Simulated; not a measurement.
# Sb2NdNi2, PBEsol: a self-consistent calculation at fixed positions

Program: an electronic-structure code (development build), plane waves with its own PAW datasets. The cell is strained, with displaced atoms. It was generated, and needn't be a real material.

## Input

Lengths are in Å, energies in eV and positions fractional. Keys for the starting density, mixing and convergence are left out.

```yaml
crystal:
  lattice:
    - [0.041624, 4.287724, -0.116149]
    - [4.156735, 0.041624, -0.019756]
    - [2.12196, 2.298604, -4.808024]
  atoms:
    - { symbol: Sb, position: [0.390998, 0.368624, 0.262334] }
    - { symbol: Sb, position: [0.645084, 0.59544, 0.736429] }
    - { symbol: Nd, position: [0.991687, 0.01283, 0.008993], spin: 3.0 }
    - { symbol: Ni, position: [0.762775, 0.234068, 0.504791], spin: 2.0 }
    - { symbol: Ni, position: [0.233512, 0.778322, 0.509695], spin: 2.0 }
kpoints:
  mp_grid: { grid: [5, 5, 4], shift: [0.0, 0.5, 0.5] }
magnetization:
  spin_polarized: true
scf:
  occupations: { method: fermi_dirac }
  lower_state_search: "off"
hamiltonian:
  pseudopotentials: { kind: paw }
  xc: pbesol
basis:
  ecutwfc: 420
```

## Result

- Free energy: -31663.2614 eV per cell, -6332.6523 eV per atom (its zero depends on the PAW datasets)
- Energy extrapolated to zero smearing: -31663.1312 eV per cell
- Valence electrons: 80
- k-points at the start of the run: 50
- Spin: collinear
- Total spin moment of the cell: about 3.3 μB

Electrons near each atom are the smooth valence density's integral over a sphere (radii in Å: Sb 1.40, Nd 1.40, Ni 1.38). The spheres may overlap, only waves up to 11 Å⁻¹ are summed, and the values aren't ionic charges. The spin moments are the program's own, from other spheres that don't overlap.

| Atom | Electrons | Spin moment, μB |
|---|---|---|
| Sb 1 | 13.74 | -0.01 |
| Sb 2 | 13.78 | -0.01 |
| Nd 3 | 11.71 | 3.21 |
| Ni 4 | 18.24 | -0.02 |
| Ni 5 | 18.26 | -0.02 |

Long-wave Fourier components of the smooth valence density, as its integral over the cell times exp(-iG·r), in electrons:

| h k l | d, Å | Re | Im |
|---|---|---|---|
| 0 0 1 | 4.735 | -23.8 | 0.88 |
| 1 0 1 | 3.985 | -7.64 | 1.61 |
| 1 0 0 | 3.823 | -3.36 | 2.16 |
| 0 1 1 | 3.818 | -8.56 | -2.24 |
| 0 1 0 | 3.793 | -3.20 | -2.66 |
| 1 1 1 | 3.012 | -3.09 | 1.50 |
| 1 -1 0 | 2.954 | -3.04 | -4.43 |
| 1 0 2 | 2.610 | 19.5 | -1.78 |
| 1 1 2 | 2.595 | 26.8 | -3.77 |
| 1 -1 1 | 2.543 | 29.6 | 0.54 |
| 0 1 2 | 2.524 | 22.0 | 0.03 |
| 0 1 -1 | 2.503 | 12.6 | 1.03 |
| 1 1 0 | 2.491 | 30.5 | -0.82 |
| 1 0 -1 | 2.476 | 13.6 | -0.96 |

This state isn't known to be the ground state. An open f shell has many self-consistent states, and a run often ends in a higher one.
